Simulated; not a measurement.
# Cs2Zn8As6, r2SCAN: a self-consistent calculation at fixed positions

Program: an electronic-structure code (development build), plane waves with its own PAW datasets. The cell is a slab in vacuum. It was generated, and needn't be a real material.

## Input

Lengths are in Å, energies in eV and positions fractional. Keys for the starting density, mixing and convergence are left out.

```yaml
crystal:
  lattice:
    - [4.271949, 0.0, 0.0]
    - [-0.062591, 4.295969, 0.0]
    - [0.0, 0.0, 29.039476]
  atoms:
    - { symbol: Cs, position: [0.030116, 0.038836, 0.165869] }
    - { symbol: Cs, position: [0.013809, 0.956692, 0.531748] }
    - { symbol: Zn, position: [0.041542, 0.481953, 0.026337] }
    - { symbol: Zn, position: [0.048452, 0.486252, 0.406969] }
    - { symbol: Zn, position: [0.511102, 0.968042, 0.029464] }
    - { symbol: Zn, position: [0.477484, 0.000692, 0.404456] }
    - { symbol: Zn, position: [0.036039, 0.506729, 0.290384] }
    - { symbol: Zn, position: [0.042394, 0.497243, 0.660237] }
    - { symbol: Zn, position: [0.552002, 0.968896, 0.280719] }
    - { symbol: Zn, position: [0.546898, 0.983966, 0.659527] }
    - { symbol: As, position: [0.523096, 0.499006, 0.076186] }
    - { symbol: As, position: [0.548157, 0.468004, 0.445186] }
    - { symbol: As, position: [0.513113, 0.525778, 0.242096] }
    - { symbol: As, position: [0.525499, 0.467104, 0.617277] }
    - { symbol: As, position: [0.019576, 0.970839, 0.348502] }
    - { symbol: As, position: [0.061168, 0.965525, 0.724993] }
kpoints:
  mp_grid: { grid: [4, 4, 1], shift: [0.5, 0.5, 0.0] }
magnetization:
  spin_polarized: false
scf:
  occupations: { method: fermi_dirac }
  lower_state_search: "off"
hamiltonian:
  pseudopotentials: { kind: paw }
  xc: r2scan
basis:
  ecutwfc: 500
```

## Result

- Free energy: -67166.4685 eV per cell, -4197.9043 eV per atom (its zero depends on the PAW datasets)
- Energy extrapolated to zero smearing: -67166.3399 eV per cell
- Valence electrons: 204
- k-points at the start of the run: 8
- Spin: not polarised

Electrons near each atom are the smooth valence density's integral over a sphere (radii in Å: Cs 1.40, Zn 1.40, As 1.40). The spheres may overlap, only waves up to 11 Å⁻¹ are summed, and the values aren't ionic charges.

| Atom | Electrons |
|---|---|
| Cs 1 | 6.68 |
| Cs 2 | 6.69 |
| Zn 3 | 11.00 |
| Zn 4 | 11.29 |
| Zn 5 | 11.04 |
| Zn 6 | 11.28 |
| Zn 7 | 11.16 |
| Zn 8 | 11.17 |
| Zn 9 | 11.28 |
| Zn 10 | 11.17 |
| As 11 | 14.06 |
| As 12 | 14.28 |
| As 13 | 14.27 |
| As 14 | 14.21 |
| As 15 | 14.10 |
| As 16 | 13.66 |

Long-wave Fourier components of the smooth valence density, as its integral over the cell times exp(-iG·r), in electrons:

| h k l | d, Å | Re | Im |
|---|---|---|---|
| 0 0 1 | 29.040 | -40.7 | -40.7 |
| 0 0 2 | 14.520 | -8.80 | -17.5 |
| 0 0 3 | 9.680 | 68.4 | -26.5 |
| 0 0 4 | 7.260 | 0.18 | 2.15 |
| 0 0 5 | 5.808 | 5.70 | -58.3 |
| 0 0 6 | 4.840 | -16.6 | -7.11 |
| 0 1 0 | 4.296 | -15.1 | 5.00 |
| 1 0 0 | 4.271 | -15.1 | -4.02 |
| 0 1 1 | 4.250 | 0.29 | 13.3 |
| 0 1 -1 | 4.250 | -3.74 | -10.8 |
| 1 0 1 | 4.226 | -0.78 | 11.8 |
| 1 0 -1 | 4.226 | -5.37 | -12.2 |
| 0 0 7 | 4.149 | 10.6 | -2.85 |
| 0 1 2 | 4.119 | -20.5 | 8.12 |

This state isn't known to be the ground state.
